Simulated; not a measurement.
# Rb4F10Sb2, r2SCAN: a self-consistent calculation at fixed positions

Program: an electronic-structure code (development build), plane waves with its own PAW datasets. The cell is a known structure type with other elements put in, at an estimated volume. It was generated, and needn't be a real material.

## Input

Lengths are in Å, energies in eV and positions fractional. Keys for the starting density, mixing and convergence are left out.

```yaml
crystal:
  lattice:
    - [6.471689, 0.0, 0.0]
    - [3.235844, -7.075569, 0.0]
    - [0.0, 0.0, -6.725845]
  atoms:
    - { symbol: Rb, position: [0.7521, 0.4958, 0.75] }
    - { symbol: Rb, position: [0.2479, 0.5042, 0.25] }
    - { symbol: F, position: [0.3521, 0.7626, 0.9659] }
    - { symbol: F, position: [0.6479, 0.2374, 0.4659] }
    - { symbol: F, position: [0.1147, 0.2374, 0.0341] }
    - { symbol: F, position: [0.8853, 0.7626, 0.5341] }
    - { symbol: F, position: [0.6479, 0.2374, 0.0341] }
    - { symbol: F, position: [0.3521, 0.7626, 0.5341] }
    - { symbol: F, position: [0.8853, 0.7626, 0.9659] }
    - { symbol: F, position: [0.1147, 0.2374, 0.4659] }
    - { symbol: F, position: [0.2302, 0.5396, 0.75] }
    - { symbol: F, position: [0.7698, 0.4604, 0.25] }
    - { symbol: Rb, position: [0.5702, 0.8596, 0.25] }
    - { symbol: Rb, position: [0.4298, 0.1404, 0.75] }
    - { symbol: Sb, position: [0.0896, 0.8208, 0.75] }
    - { symbol: Sb, position: [0.9104, 0.1792, 0.25] }
kpoints:
  mp_grid: { grid: [3, 3, 3], shift: [0.0, 0.0, 0.5] }
magnetization:
  spin_polarized: false
scf:
  occupations: { method: fermi_dirac, width: 0.04 }
  lower_state_search: "off"
hamiltonian:
  pseudopotentials: { kind: paw }
  xc: r2scan
total_charge: 1
basis:
  ecutwfc: 500
```

## Result

- Free energy: -34226.4622 eV per cell, -2139.1539 eV per atom (its zero depends on the PAW datasets)
- Energy extrapolated to zero smearing: -34226.4271 eV per cell
- Valence electrons: 135
- k-points at the start of the run: 8
- Spin: not polarised

Electrons near each atom are the smooth valence density's integral over a sphere (radii in Å: Rb 1.40, F 0.96, Sb 1.40). The spheres may overlap, only waves up to 11 Å⁻¹ are summed, and the values aren't ionic charges.

| Atom | Electrons |
|---|---|
| Rb 1 | 7.44 |
| Rb 2 | 7.44 |
| F 3 | 6.69 |
| F 4 | 6.69 |
| F 5 | 6.69 |
| F 6 | 6.69 |
| F 7 | 6.69 |
| F 8 | 6.69 |
| F 9 | 6.69 |
| F 10 | 6.69 |
| F 11 | 6.73 |
| F 12 | 6.73 |
| Rb 13 | 7.47 |
| Rb 14 | 7.47 |
| Sb 15 | 12.96 |
| Sb 16 | 12.96 |

Long-wave Fourier components of the smooth valence density, as its integral over the cell times exp(-iG·r), in electrons:

| h k l | d, Å | Re | Im |
|---|---|---|---|
| 0 1 0 | 7.076 | -3.22 | 0.00 |
| 1 0 0 | 5.885 | 14.1 | 0.00 |
| 1 1 0 | 5.885 | 14.1 | 0.00 |
| 0 1 1 | 4.875 | -24.7 | 0.00 |
| 0 1 -1 | 4.875 | 24.7 | 0.00 |
| 1 0 1 | 4.429 | 18.1 | 0.00 |
| 1 0 -1 | 4.429 | -18.1 | 0.00 |
| 1 1 1 | 4.429 | -18.1 | 0.00 |
| 1 1 -1 | 4.429 | 18.1 | 0.00 |
| 1 2 0 | 3.812 | -12.9 | 0.00 |
| 1 -1 0 | 3.812 | -12.9 | 0.00 |
| 0 2 0 | 3.538 | -40.3 | 0.00 |
| 0 0 2 | 3.363 | -7.20 | 0.00 |
| 1 2 1 | 3.316 | -27.1 | 0.00 |

This state isn't known to be the ground state.
